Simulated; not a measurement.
# Rb2GeF6, r2SCAN: a self-consistent calculation at fixed positions

Program: an electronic-structure code (development build), plane waves with its own PAW datasets. The cell is a slab in vacuum. It was generated, and needn't be a real material.

## Input

Lengths are in Å, energies in eV and positions fractional. Keys for the starting density, mixing and convergence are left out.

```yaml
crystal:
  lattice:
    - [4.969295, 0.0, 0.0]
    - [0.262648, -5.925966, 0.0]
    - [0.0, 0.0, 13.547393]
  atoms:
    - { symbol: Rb, position: [0.719458, 0.237298, 0.063155] }
    - { symbol: Rb, position: [0.304312, 0.199507, 0.322915] }
    - { symbol: Ge, position: [0.988876, 0.716384, 0.189039] }
    - { symbol: F, position: [0.230117, 0.50249, 0.118602] }
    - { symbol: F, position: [0.225819, 0.693301, 0.300411] }
    - { symbol: F, position: [0.196361, 0.94483, 0.132821] }
    - { symbol: F, position: [0.800958, 0.949089, 0.24972] }
    - { symbol: F, position: [0.813338, 0.476326, 0.241698] }
    - { symbol: F, position: [0.788644, 0.726852, 0.062489] }
kpoints:
  mp_grid: { grid: [4, 3, 1], shift: [0.5, 0.5, 0.0] }
magnetization:
  spin_polarized: false
scf:
  occupations: { method: fermi_dirac, width: 0.0936 }
  lower_state_search: "off"
hamiltonian:
  pseudopotentials: { kind: paw }
  xc: r2scan
basis:
  ecutwfc: 500
```

## Result

- Free energy: -15725.1772 eV per cell, -1747.2419 eV per atom (its zero depends on the PAW datasets)
- Energy extrapolated to zero smearing: -15725.1772 eV per cell
- Valence electrons: 74
- k-points at the start of the run: 6
- Spin: not polarised

Electrons near each atom are the smooth valence density's integral over a sphere (radii in Å: Rb 1.40, Ge 1.40, F 0.96). The spheres may overlap, only waves up to 11 Å⁻¹ are summed, and the values aren't ionic charges.

| Atom | Electrons |
|---|---|
| Rb 1 | 7.45 |
| Rb 2 | 7.43 |
| Ge 3 | 13.97 |
| F 4 | 6.70 |
| F 5 | 6.72 |
| F 6 | 6.72 |
| F 7 | 6.74 |
| F 8 | 6.73 |
| F 9 | 6.69 |

Long-wave Fourier components of the smooth valence density, as the integral over the cell of the density times exp(-iG·r), in electrons:

| h k l | d, Å | Re | Im |
|---|---|---|---|
| 0 0 1 | 13.547 | 23.7 | -56.7 |
| 0 0 2 | 6.774 | -22.6 | -23.2 |
| 0 1 0 | 5.926 | -3.83 | 14.8 |
| 0 1 1 | 5.429 | 11.1 | 9.54 |
| 0 1 -1 | 5.429 | -16.2 | 3.72 |
| 1 0 0 | 4.964 | 18.2 | 0.41 |
| 1 0 1 | 4.661 | 4.61 | -8.46 |
| 1 0 -1 | 4.661 | 9.99 | 24.0 |
| 0 0 3 | 4.516 | -4.20 | 1.63 |
| 0 1 2 | 4.460 | 11.8 | -6.95 |
| 0 1 -2 | 4.460 | -9.65 | -13.1 |
| 1 0 2 | 4.004 | -6.26 | -7.35 |
| 1 0 -2 | 4.004 | -16.5 | 15.9 |
| 1 1 0 | 3.891 | -2.13 | 16.8 |

This state isn't known to be the ground state.
